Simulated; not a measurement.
# Nb6Tl2, PBE with spin-orbit coupling: a self-consistent calculation at fixed positions

Program: an electronic-structure code (development build), plane waves with its own PAW datasets. The cell matches entry 1521727 of the Crystallography Open Database, at 1.018 times its volume per atom.

## Input

Lengths are in Å, energies in eV and positions fractional. Keys for the starting density, mixing and convergence are left out.

```yaml
crystal:
  lattice:
    - [5.32832, 0.0, 0.0]
    - [0.0, 5.32832, 0.0]
    - [0.0, 0.0, 5.32832]
  atoms:
    - { symbol: Nb, position: [0.25, 0.0, 0.5] }
    - { symbol: Nb, position: [0.5, 0.75, 0.0] }
    - { symbol: Nb, position: [0.75, 0.0, 0.5] }
    - { symbol: Nb, position: [0.5, 0.25, 0.0] }
    - { symbol: Nb, position: [0.0, 0.5, 0.75] }
    - { symbol: Nb, position: [0.0, 0.5, 0.25] }
    - { symbol: Tl, position: [0.0, 0.0, 0.0] }
    - { symbol: Tl, position: [0.5, 0.5, 0.5] }
kpoints:
  mp_grid: { grid: [4, 4, 4], shift: [0.5, 0.5, 0.5] }
magnetization:
  noncollinear: true
  spin_orbit: true
scf:
  occupations: { method: methfessel_paxton, width: 0.1622 }
hamiltonian:
  pseudopotentials: { kind: paw_fr }
  xc: pbe
basis:
  ecutwfc: 420
```

## Result

- Free energy: -50278.2768 eV per cell, -6284.7846 eV per atom (its zero depends on the PAW datasets)
- Energy extrapolated to zero smearing: -50278.2742 eV per cell
- Valence electrons: 104
- k-points at the start of the run: 4
- Spin: spinor wavefunctions, with every site's spin moment under 0.01 μB

Electrons near each atom are the smooth valence density's integral over a sphere (radii in Å: Nb 1.40, Tl 1.40). The spheres may overlap, only waves up to 11 Å⁻¹ are summed, and the values aren't ionic charges.

| Atom | Electrons |
|---|---|
| Nb 1 | 11.39 |
| Nb 2 | 11.39 |
| Nb 3 | 11.39 |
| Nb 4 | 11.39 |
| Nb 5 | 11.39 |
| Nb 6 | 11.39 |
| Tl 7 | 11.69 |
| Tl 8 | 11.69 |

Long-wave Fourier components of the smooth valence density, as its integral over the cell times exp(-iG·r), in electrons:

| h k l | d, Å | Re | Im |
|---|---|---|---|
| 0 1 1 | 3.768 | 0.14 | 0.00 |
| 0 1 -1 | 3.768 | 0.14 | 0.00 |
| 1 0 1 | 3.768 | 0.14 | 0.00 |
| 1 0 -1 | 3.768 | 0.14 | 0.00 |
| 1 1 0 | 3.768 | 0.14 | 0.00 |
| 1 -1 0 | 3.768 | 0.14 | 0.00 |
| 0 0 2 | 2.664 | 23.8 | 0.00 |
| 0 2 0 | 2.664 | 23.8 | 0.00 |
| 2 0 0 | 2.664 | 23.8 | 0.00 |
| 0 1 2 | 2.383 | 19.9 | 0.00 |
| 0 1 -2 | 2.383 | 19.9 | 0.00 |
| 0 2 1 | 2.383 | -19.9 | 0.00 |
| 0 2 -1 | 2.383 | -19.9 | 0.00 |
| 1 0 2 | 2.383 | -19.9 | 0.00 |

This state isn't known to be the ground state.
